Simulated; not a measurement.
# HAlO2Tm2As4Cu2, a composed functional: a self-consistent calculation at fixed positions

Program: an electronic-structure code (development build), plane waves with its own PAW datasets. The cell is a stack of two films. It was generated, and needn't be a real material.

## Input

Lengths are in Å, energies in eV and positions fractional. Keys for the starting density, mixing and convergence are left out.

```yaml
crystal:
  lattice:
    - [3.166387, -0.001188, -0.000448]
    - [0.632714, -4.26658, 0.008222]
    - [-0.001786, -0.024597, 12.690105]
  atoms:
    - { symbol: H, position: [0.937225, 0.477434, 0.055796] }
    - { symbol: Al, position: [0.649142, 0.021626, 0.13127] }
    - { symbol: O, position: [0.244423, 0.829379, 0.084539] }
    - { symbol: O, position: [0.586051, 0.128619, 0.023161] }
    - { symbol: Tm, position: [0.041442, 0.559462, 0.696378] }
    - { symbol: Tm, position: [0.531425, 0.045088, 0.300771] }
    - { symbol: As, position: [0.075946, 0.09167, 0.489946] }
    - { symbol: As, position: [0.62079, 0.563152, 0.494581] }
    - { symbol: As, position: [0.519568, 0.070551, 0.775232] }
    - { symbol: As, position: [0.064709, 0.571584, 0.219389] }
    - { symbol: Cu, position: [0.069637, 0.053448, 0.907312] }
    - { symbol: Cu, position: [0.554772, 0.541318, 0.913684] }
kpoints:
  mp_grid: { grid: [6, 4, 2], shift: [0.5, 0.0, 0.5] }
magnetization:
  spin_polarized: false
scf:
  occupations: { method: fermi_dirac }
  lower_state_search: standard
hamiltonian:
  pseudopotentials: { kind: paw }
  xc: { exchange: r2scan, correlation: pbe }
basis:
  ecutwfc: 500
```

## Result

- Free energy: -60244.8440 eV per cell, -5020.4037 eV per atom (its zero depends on the PAW datasets)
- Energy extrapolated to zero smearing: -60244.5793 eV per cell
- Valence electrons: 160
- k-points at the start of the run: 24
- Spin: not polarised

Electrons near each atom are the smooth valence density's integral over a sphere (radii in Å: H 0.66, Al 1.40, O 0.95, Tm 1.40, As 1.40, Cu 1.40). The spheres may overlap, only waves up to 11 Å⁻¹ are summed, and the values aren't ionic charges.

| Atom | Electrons |
|---|---|
| H 1 | 0.49 |
| Al 2 | 5.43 |
| O 3 | 5.76 |
| O 4 | 5.91 |
| Tm 5 | 21.03 |
| Tm 6 | 21.37 |
| As 7 | 14.23 |
| As 8 | 14.21 |
| As 9 | 14.48 |
| As 10 | 14.32 |
| Cu 11 | 18.83 |
| Cu 12 | 18.39 |

Long-wave Fourier components of the smooth valence density, as its integral over the cell times exp(-iG·r), in electrons:

| h k l | d, Å | Re | Im |
|---|---|---|---|
| 0 0 1 | 12.690 | 6.82 | 12.2 |
| 0 0 2 | 6.345 | -7.37 | 24.0 |
| 0 1 0 | 4.266 | 5.92 | -0.99 |
| 0 0 3 | 4.230 | -4.81 | 20.4 |
| 0 1 1 | 4.049 | 6.91 | -13.4 |
| 0 1 -1 | 4.039 | 4.73 | 14.4 |
| 0 1 2 | 3.547 | 14.7 | 19.7 |
| 0 1 -2 | 3.534 | -13.7 | -28.2 |
| 0 0 4 | 3.172 | 26.9 | 21.3 |
| 1 0 0 | 3.132 | -3.63 | -4.09 |
| 1 0 -1 | 3.041 | -6.79 | -15.0 |
| 1 0 1 | 3.040 | -4.83 | 6.07 |
| 0 1 3 | 3.010 | 2.89 | -3.59 |
| 0 1 -3 | 2.998 | 1.30 | 3.56 |

This state isn't known to be the ground state.
